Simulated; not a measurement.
# Si4Be2, PBE: a self-consistent calculation at fixed positions

Program: an electronic-structure code (development build), plane waves with its own PAW datasets. The cell is a known structure type with other elements put in, at an estimated volume. It was generated, and needn't be a real material.

## Input

Lengths are in Å, energies in eV and positions fractional. Keys for the starting density, mixing and convergence are left out.

```yaml
crystal:
  lattice:
    - [4.870383, 0.0, 0.0]
    - [0.0, 5.480828, 0.0]
    - [0.0, 0.0, 2.632907]
  atoms:
    - { symbol: Si, position: [0.18, 0.36, 0.0] }
    - { symbol: Si, position: [0.82, 0.64, 0.0] }
    - { symbol: Si, position: [0.68, 0.14, 0.5] }
    - { symbol: Si, position: [0.32, 0.86, 0.5] }
    - { symbol: Be, position: [0.0, 0.0, 0.0] }
    - { symbol: Be, position: [0.5, 0.5, 0.5] }
kpoints:
  mp_grid: { grid: [4, 4, 7], shift: [0.0, 0.5, 0.5] }
magnetization:
  spin_polarized: false
scf:
  occupations: { method: fermi_dirac, width: 0.0303 }
  lower_state_search: "off"
hamiltonian:
  pseudopotentials: { kind: paw }
  xc: pbe
basis:
  ecutwfc: 420
```

## Result

- Free energy: -2725.3466 eV per cell, -454.2244 eV per atom (its zero depends on the PAW datasets)
- Energy extrapolated to zero smearing: -2725.3448 eV per cell
- Valence electrons: 20
- k-points at the start of the run: 24
- Spin: not polarised

Electrons near each atom are the smooth valence density's integral over a sphere (radii in Å: Si 1.40, Be 1.31). The spheres may overlap, only waves up to 11 Å⁻¹ are summed, and the values aren't ionic charges.

| Atom | Electrons |
|---|---|
| Si 1 | 3.66 |
| Si 2 | 3.66 |
| Si 3 | 3.66 |
| Si 4 | 3.66 |
| Be 5 | 2.85 |
| Be 6 | 2.85 |

Long-wave Fourier components of the smooth valence density, as its integral over the cell times exp(-iG·r), in electrons:

| h k l | d, Å | Re | Im |
|---|---|---|---|
| 1 1 0 | 3.641 | 0.08 | 0.00 |
| 1 -1 0 | 3.641 | 0.08 | 0.00 |
| 0 2 0 | 2.740 | 0.60 | 0.00 |
| 2 0 0 | 2.435 | -0.39 | 0.00 |
| 1 2 0 | 2.388 | 1.42 | 0.00 |
| 1 -2 0 | 2.388 | -1.42 | 0.00 |
| 0 1 1 | 2.373 | -0.42 | 0.00 |
| 0 1 -1 | 2.373 | -0.42 | 0.00 |
| 1 0 1 | 2.316 | 1.28 | 0.00 |
| 1 0 -1 | 2.316 | 1.28 | 0.00 |
| 2 1 0 | 2.225 | -0.56 | 0.00 |
| 2 -1 0 | 2.225 | 0.56 | 0.00 |
| 1 1 1 | 2.134 | -0.39 | 0.00 |
| 1 1 -1 | 2.134 | -0.39 | 0.00 |

This state isn't known to be the ground state.
